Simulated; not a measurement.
# Na4Ag2As2, r2SCAN with spin-orbit coupling: a self-consistent calculation at fixed positions

Program: an electronic-structure code (development build), plane waves with its own PAW datasets. The cell matches entry 7209310 of the Crystallography Open Database, at 0.978 times its volume per atom.

## Input

Lengths are in Å, energies in eV and positions fractional. Keys for the starting density, mixing and convergence are left out.

```yaml
crystal:
  lattice:
    - [4.362812, 3.653049, 0.0]
    - [4.362812, -3.653049, 0.0]
    - [0.0, 0.0, -5.54906]
  atoms:
    - { symbol: Na, position: [0.683, 0.963, 0.722] }
    - { symbol: Na, position: [0.317, 0.037, 0.222] }
    - { symbol: Na, position: [0.963, 0.683, 0.278] }
    - { symbol: Na, position: [0.037, 0.317, 0.778] }
    - { symbol: Ag, position: [0.5052, 0.5052, 0.0] }
    - { symbol: Ag, position: [0.4948, 0.4948, 0.5] }
    - { symbol: As, position: [0.2158, 0.7842, 0.75] }
    - { symbol: As, position: [0.7842, 0.2158, 0.25] }
kpoints:
  mp_grid: { grid: [3, 3, 3], shift: [0.0, 0.0, 0.0] }
magnetization:
  noncollinear: true
  spin_orbit: true
scf:
  occupations: { method: gaussian, width: 0.0525 }
hamiltonian:
  pseudopotentials: { kind: paw_fr }
  xc: r2scan
basis:
  ecutwfc: 500
```

## Result

- Free energy: -30873.5025 eV per cell, -3859.1878 eV per atom (its zero depends on the PAW datasets)
- Energy extrapolated to zero smearing: -30873.5025 eV per cell
- Valence electrons: 104
- k-points at the start of the run: 8
- Spin: spinor wavefunctions, with every site's spin moment under 0.01 μB

Electrons near each atom are the smooth valence density's integral over a sphere (radii in Å: Na 1.40, Ag 1.40, As 1.40). The spheres may overlap, only waves up to 11 Å⁻¹ are summed, and the values aren't ionic charges.

| Atom | Electrons |
|---|---|
| Na 1 | 8.27 |
| Na 2 | 8.27 |
| Na 3 | 8.27 |
| Na 4 | 8.27 |
| Ag 5 | 18.22 |
| Ag 6 | 18.22 |
| As 7 | 14.17 |
| As 8 | 14.17 |

Long-wave Fourier components of the smooth valence density, as the integral over the cell of the density times exp(-iG·r), in electrons:

| h k l | d, Å | Re | Im |
|---|---|---|---|
| 0 1 0 | 5.602 | -18.7 | 0.00 |
| 1 0 0 | 5.602 | -18.7 | 0.00 |
| 1 1 0 | 4.363 | 37.3 | 0.00 |
| 0 1 1 | 3.942 | -13.3 | -1.95 |
| 0 1 -1 | 3.942 | 13.3 | -1.95 |
| 1 0 1 | 3.942 | 13.3 | -1.95 |
| 1 0 -1 | 3.942 | -13.3 | -1.95 |
| 1 -1 0 | 3.653 | 2.37 | 0.00 |
| 1 1 1 | 3.430 | 0.00 | -5.68 |
| 1 1 -1 | 3.430 | 0.00 | -5.68 |
| 1 -1 1 | 3.051 | -17.3 | 0.00 |
| 1 -1 -1 | 3.051 | 17.3 | 0.00 |
| 0 2 0 | 2.801 | 9.53 | 0.00 |
| 2 0 0 | 2.801 | 9.53 | 0.00 |

This state isn't known to be the ground state.
